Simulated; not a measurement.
# H2W2O8, a composed functional: a self-consistent calculation at fixed positions

Program: an electronic-structure code (development build), plane waves with its own PAW datasets. The cell is a known structure type with other elements put in, then strained and with its atoms displaced. It was generated, and needn't be a real material.

## Input

Lengths are in Å, energies in eV and positions fractional. Keys for the starting density, mixing and convergence are left out.

```yaml
crystal:
  lattice:
    - [-0.065134, 5.58456, -0.044756]
    - [5.106545, -2.853815, 0.143248]
    - [1.70787, 0.0133, -4.403034]
  atoms:
    - { symbol: H, position: [0.481757, 0.486732, 0.992325] }
    - { symbol: H, position: [0.981113, 0.494723, 0.50591] }
    - { symbol: W, position: [0.170896, 0.989439, 0.78094] }
    - { symbol: W, position: [0.816983, 0.967359, 0.226788] }
    - { symbol: O, position: [0.179539, 0.215373, 0.989648] }
    - { symbol: O, position: [0.005272, 0.784968, 0.556851] }
    - { symbol: O, position: [0.805638, 0.770806, 0.072335] }
    - { symbol: O, position: [0.021545, 0.184154, 0.447244] }
    - { symbol: O, position: [0.48636, 0.219076, 0.53227] }
    - { symbol: O, position: [0.240238, 0.769108, 0.950209] }
    - { symbol: O, position: [0.516287, 0.743741, 0.47468] }
    - { symbol: O, position: [0.758663, 0.221172, 0.997017] }
kpoints:
  mp_grid: { grid: [4, 4, 4], shift: [0.0, 0.5, 0.0] }
magnetization:
  spin_polarized: false
scf:
  occupations: { method: fermi_dirac }
  lower_state_search: "off"
hamiltonian:
  pseudopotentials: { kind: paw }
  xc:
    exchange: { pbe: { weight: 1.0, kappa: 0.657, mu: 0.2575 } }
    correlation: pbe
basis:
  ecutwfc: 420
```

## Result

- Free energy: -25431.9600 eV per cell, -2119.3300 eV per atom (its zero depends on the PAW datasets)
- Energy extrapolated to zero smearing: -25431.8113 eV per cell
- Valence electrons: 78
- k-points at the start of the run: 32
- Spin: not polarised

Electrons near each atom are the smooth valence density's integral over a sphere (radii in Å: H 0.66, W 1.40, O 0.95). The spheres may overlap, only waves up to 11 Å⁻¹ are summed, and the values aren't ionic charges.

| Atom | Electrons |
|---|---|
| H 1 | 0.31 |
| H 2 | 0.31 |
| W 3 | 15.61 |
| W 4 | 16.16 |
| O 5 | 5.87 |
| O 6 | 5.81 |
| O 7 | 6.35 |
| O 8 | 5.73 |
| O 9 | 5.68 |
| O 10 | 6.09 |
| O 11 | 5.79 |
| O 12 | 5.67 |

Long-wave Fourier components of the smooth valence density, as its integral over the cell times exp(-iG·r), in electrons:

| h k l | d, Å | Re | Im |
|---|---|---|---|
| 1 -1 0 | 4.878 | 14.3 | -1.42 |
| 0 1 0 | 4.773 | 26.6 | 3.22 |
| 1 0 0 | 4.762 | 13.8 | -0.28 |
| 0 0 1 | 4.442 | 3.25 | 0.08 |
| 0 1 1 | 3.998 | 3.43 | -0.72 |
| 1 0 1 | 3.591 | 23.7 | 0.16 |
| 1 -1 -1 | 3.583 | -20.2 | 6.06 |
| 1 -1 1 | 3.050 | 15.2 | -4.54 |
| 1 0 -1 | 2.988 | -11.6 | 0.27 |
| 0 1 -1 | 2.811 | 1.20 | -0.52 |
| 1 -2 0 | 2.798 | 5.83 | -1.69 |
| 2 -1 0 | 2.791 | -2.97 | -0.16 |
| 1 -2 -1 | 2.757 | -13.8 | 3.37 |
| 1 1 0 | 2.732 | 6.89 | 0.38 |

This state isn't known to be the ground state.
